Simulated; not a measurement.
# Ho2Si4Co2, a composed functional: a self-consistent calculation at fixed positions

Program: an electronic-structure code (development build), plane waves with its own PAW datasets. The cell is strained, with displaced atoms. It was generated, and needn't be a real material.

## Input

Lengths are in Å, energies in eV and positions fractional. Keys for the starting density, mixing and convergence are left out.

```yaml
crystal:
  lattice:
    - [3.990914, -0.057114, 0.00624]
    - [2.112037, -8.139967, 0.062481]
    - [-0.00618, 0.0288, -3.93045]
  atoms:
    - { symbol: Ho, position: [0.094431, 0.786416, 0.754827] }
    - { symbol: Ho, position: [0.912012, 0.215003, 0.250912] }
    - { symbol: Si, position: [0.279131, 0.526276, 0.234526] }
    - { symbol: Si, position: [0.773456, 0.484552, 0.762206] }
    - { symbol: Si, position: [0.441139, 0.087011, 0.665675] }
    - { symbol: Si, position: [0.530819, 0.925771, 0.225512] }
    - { symbol: Co, position: [0.700048, 0.628273, 0.244964] }
    - { symbol: Co, position: [0.267383, 0.378596, 0.77262] }
kpoints:
  mp_grid: { grid: [5, 3, 5], shift: [0.0, 0.5, 0.5] }
magnetization:
  spin_polarized: false
scf:
  occupations: { method: fermi_dirac, width: 0.0184 }
  lower_state_search: standard
hamiltonian:
  pseudopotentials: { kind: paw }
  xc: { exchange: r2scan, correlation: pbe }
basis:
  ecutwfc: 500
```

## Result

- Free energy: -35473.4408 eV per cell, -4434.1801 eV per atom (its zero depends on the PAW datasets)
- Energy extrapolated to zero smearing: -35473.4117 eV per cell
- Valence electrons: 92
- k-points at the start of the run: 38
- Spin: not polarised

Electrons near each atom are the smooth valence density's integral over a sphere (radii in Å: Ho 1.40, Si 1.40, Co 1.39). The spheres may overlap, only waves up to 11 Å⁻¹ are summed, and the values aren't ionic charges.

| Atom | Electrons |
|---|---|
| Ho 1 | 18.95 |
| Ho 2 | 18.98 |
| Si 3 | 4.11 |
| Si 4 | 4.31 |
| Si 5 | 3.70 |
| Si 6 | 3.65 |
| Co 7 | 17.44 |
| Co 8 | 17.46 |

Long-wave Fourier components of the smooth valence density, as its integral over the cell times exp(-iG·r), in electrons:

| h k l | d, Å | Re | Im |
|---|---|---|---|
| 0 1 0 | 8.108 | -15.1 | 0.45 |
| 0 2 0 | 4.054 | -22.9 | -0.21 |
| 0 0 1 | 3.930 | 2.49 | -0.40 |
| 1 1 0 | 3.900 | 4.05 | -2.13 |
| 1 0 0 | 3.849 | 16.8 | -1.47 |
| 0 1 -1 | 3.557 | 5.58 | 0.59 |
| 0 1 1 | 3.517 | -10.4 | -0.38 |
| 1 2 0 | 3.255 | 8.10 | 2.17 |
| 1 -1 0 | 3.167 | 10.1 | 2.73 |
| 0 2 -1 | 2.843 | 34.6 | 1.14 |
| 0 2 1 | 2.801 | -34.7 | 3.13 |
| 1 1 -1 | 2.777 | 36.1 | 2.72 |
| 1 1 1 | 2.760 | -37.3 | -0.18 |
| 1 0 1 | 2.751 | 36.1 | 1.23 |

This state isn't known to be the ground state.
